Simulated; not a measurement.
# Ba4Bi2Dy2O11, r2SCAN: a self-consistent calculation at fixed positions

Program: an electronic-structure code (development build), plane waves with its own PAW datasets. The cell is a crystal's, with a point defect. It was generated, and needn't be a real material.

## Input

Lengths are in Å, energies in eV and positions fractional. Keys for the starting density, mixing and convergence are left out.

```yaml
crystal:
  lattice:
    - [-4.397629, -0.041683, 4.217439]
    - [4.508776, -0.035506, 4.328586]
    - [0.006178, 8.85279, -0.077189]
  atoms:
    - { symbol: Ba, position: [0.004082, 0.50143, 0.252136] }
    - { symbol: Ba, position: [0.496123, 0.993709, 0.750791] }
    - { symbol: Ba, position: [0.009373, 0.508572, 0.757515] }
    - { symbol: Ba, position: [0.493556, 0.994722, 0.250403] }
    - { symbol: Bi, position: [0.999078, 0.013262, 0.003417] }
    - { symbol: Bi, position: [0.502689, 0.498811, 0.491088] }
    - { symbol: Dy, position: [0.004608, 0.003719, 0.49882], spin: 5.0 }
    - { symbol: Dy, position: [0.497126, 0.500186, 0.990977], spin: 5.0 }
    - { symbol: O, position: [0.256726, 0.743407, 0.501497] }
    - { symbol: O, position: [0.745225, 0.256417, 0.003439] }
    - { symbol: O, position: [0.01359, 0.007198, 0.236881] }
    - { symbol: O, position: [0.512726, 0.492313, 0.743396] }
    - { symbol: O, position: [0.243074, 0.765595, 0.006877] }
    - { symbol: O, position: [0.739298, 0.259979, 0.498542] }
    - { symbol: O, position: [0.004416, 0.009788, 0.759853] }
    - { symbol: O, position: [0.501299, 0.500771, 0.256405] }
    - { symbol: O, position: [0.23586, 0.238658, 0.9976] }
    - { symbol: O, position: [0.256262, 0.253198, 0.496078] }
    - { symbol: O, position: [0.764626, 0.761457, 0.998632] }
kpoints:
  mp_grid: { grid: [3, 3, 2], shift: [0.0, 0.5, 0.5] }
magnetization:
  spin_polarized: true
scf:
  occupations: { method: fermi_dirac }
hamiltonian:
  pseudopotentials: { kind: paw }
  xc: r2scan
total_charge: 2
basis:
  ecutwfc: 500
```

## Result

- Free energy: -76209.8440 eV per cell, -4011.0444 eV per atom (its zero depends on the PAW datasets)
- Energy extrapolated to zero smearing: -76209.7921 eV per cell
- Valence electrons: 174
- k-points at the start of the run: 9
- Spin: collinear
- Total spin moment of the cell: about 10.2 μB

Electrons near each atom are the smooth valence density's integral over a sphere (radii in Å: Ba 1.40, Bi 1.40, Dy 1.40, O 0.95). The spheres may overlap, only waves up to 11 Å⁻¹ are summed, and the values aren't ionic charges. The spin moments are the program's own, from other spheres that don't overlap.

| Atom | Electrons | Spin moment, μB |
|---|---|---|
| Ba 1 | 7.26 | 0.00 |
| Ba 2 | 7.26 | 0.00 |
| Ba 3 | 7.26 | 0.00 |
| Ba 4 | 7.27 | 0.00 |
| Bi 5 | 13.07 | 0.00 |
| Bi 6 | 12.91 | -0.03 |
| Dy 7 | 17.76 | 4.93 |
| Dy 8 | 17.76 | 5.16 |
| O 9 | 5.62 | -0.08 |
| O 10 | 5.63 | 0.07 |
| O 11 | 5.66 | 0.03 |
| O 12 | 5.61 | 0.00 |
| O 13 | 5.62 | 0.07 |
| O 14 | 5.62 | -0.08 |
| O 15 | 5.62 | 0.03 |
| O 16 | 5.63 | -0.03 |
| O 17 | 5.71 | 0.04 |
| O 18 | 5.68 | 0.01 |
| O 19 | 5.65 | 0.05 |

Long-wave Fourier components of the smooth valence density, as its integral over the cell times exp(-iG·r), in electrons:

| h k l | d, Å | Re | Im |
|---|---|---|---|
| 0 0 1 | 8.852 | 6.69 | -0.51 |
| 0 1 0 | 6.245 | 0.40 | -7.26 |
| 1 0 0 | 6.088 | 0.26 | -7.62 |
| 0 1 -1 | 5.131 | -6.90 | 5.91 |
| 0 1 1 | 5.075 | -7.02 | 4.64 |
| 1 0 -1 | 5.049 | -5.71 | 6.32 |
| 1 0 1 | 4.984 | -7.14 | 5.09 |
| 1 -1 0 | 4.452 | 45.0 | -1.21 |
| 0 0 2 | 4.426 | 45.0 | 3.06 |
| 1 1 0 | 4.271 | 55.9 | -2.93 |
| 1 -1 -1 | 3.980 | 5.14 | 0.41 |
| 1 -1 1 | 3.975 | 5.43 | 1.01 |
| 1 1 -1 | 3.874 | -4.59 | 0.08 |
| 1 1 1 | 3.821 | -5.75 | -0.49 |

This state isn't known to be the ground state. An open f shell has many self-consistent states, and a run often ends in a higher one.
